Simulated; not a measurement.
# SrPt3Al2, PBE with spin-orbit coupling: a self-consistent calculation at fixed positions

Program: an electronic-structure code (development build), plane waves with its own PAW datasets. The cell is a known structure type with other elements put in, at an estimated volume, with no exact symmetry. It was generated, and needn't be a real material.

## Input

Lengths are in Å, energies in eV and positions fractional. Keys for the starting density, mixing and convergence are left out.

```yaml
crystal:
  lattice:
    - [5.8532525, 0.00572518, 0.03927754]
    - [-2.92166758, 4.9653908, -0.06480214]
    - [0.02700727, -0.03585895, 3.96476293]
  atoms:
    - { symbol: Sr, position: [0.020403, 0.968205, 0.05455] }
    - { symbol: Pt, position: [0.489876, 0.019462, 0.468264] }
    - { symbol: Pt, position: [0.537765, 0.522158, 0.517759] }
    - { symbol: Pt, position: [0.005227, 0.449774, 0.567258] }
    - { symbol: Al, position: [0.709497, 0.384377, 0.062781] }
    - { symbol: Al, position: [0.280785, 0.655919, 0.025206] }
kpoints:
  mp_grid: { grid: [4, 4, 5], shift: [0.0, 0.0, 0.0] }
magnetization:
  noncollinear: true
  spin_orbit: true
scf:
  occupations: { method: gaussian, width: 0.0384 }
hamiltonian:
  pseudopotentials: { kind: paw_fr }
  xc: pbe
basis:
  ecutwfc: 420
```

## Result

- Free energy: -42297.1202 eV per cell, -7049.5200 eV per atom (its zero depends on the PAW datasets)
- Energy extrapolated to zero smearing: -42297.1197 eV per cell
- Valence electrons: 70
- k-points at the start of the run: 42
- Spin: spinor wavefunctions, with every site's spin moment under 0.01 μB

Electrons near each atom are the smooth valence density's integral over a sphere (radii in Å: Sr 1.40, Pt 1.40, Al 1.40). The spheres may overlap, only waves up to 11 Å⁻¹ are summed, and the values aren't ionic charges.

| Atom | Electrons |
|---|---|
| Sr 1 | 8.10 |
| Pt 2 | 17.01 |
| Pt 3 | 16.99 |
| Pt 4 | 17.15 |
| Al 5 | 2.62 |
| Al 6 | 2.49 |

Long-wave Fourier components of the smooth valence density, as its integral over the cell times exp(-iG·r), in electrons:

| h k l | d, Å | Re | Im |
|---|---|---|---|
| 1 0 0 | 5.048 | -8.09 | 1.12 |
| 1 -1 0 | 5.038 | -8.97 | -1.78 |
| 0 1 0 | 4.968 | -9.20 | -2.65 |
| 0 0 1 | 3.964 | -30.5 | 1.56 |
| 1 -1 1 | 3.147 | 10.4 | -4.18 |
| 0 1 -1 | 3.126 | 12.4 | 13.3 |
| 1 0 1 | 3.121 | 15.5 | 2.02 |
| 1 0 -1 | 3.114 | 16.2 | -6.41 |
| 1 -1 -1 | 3.084 | 15.4 | 0.39 |
| 0 1 1 | 3.071 | 14.6 | -5.23 |
| 2 -1 0 | 2.926 | -4.89 | 8.35 |
| 1 1 0 | 2.885 | -5.79 | -5.89 |
| 1 -2 0 | 2.880 | -7.67 | -11.9 |
| 2 0 0 | 2.524 | 29.0 | -4.56 |

This state isn't known to be the ground state.
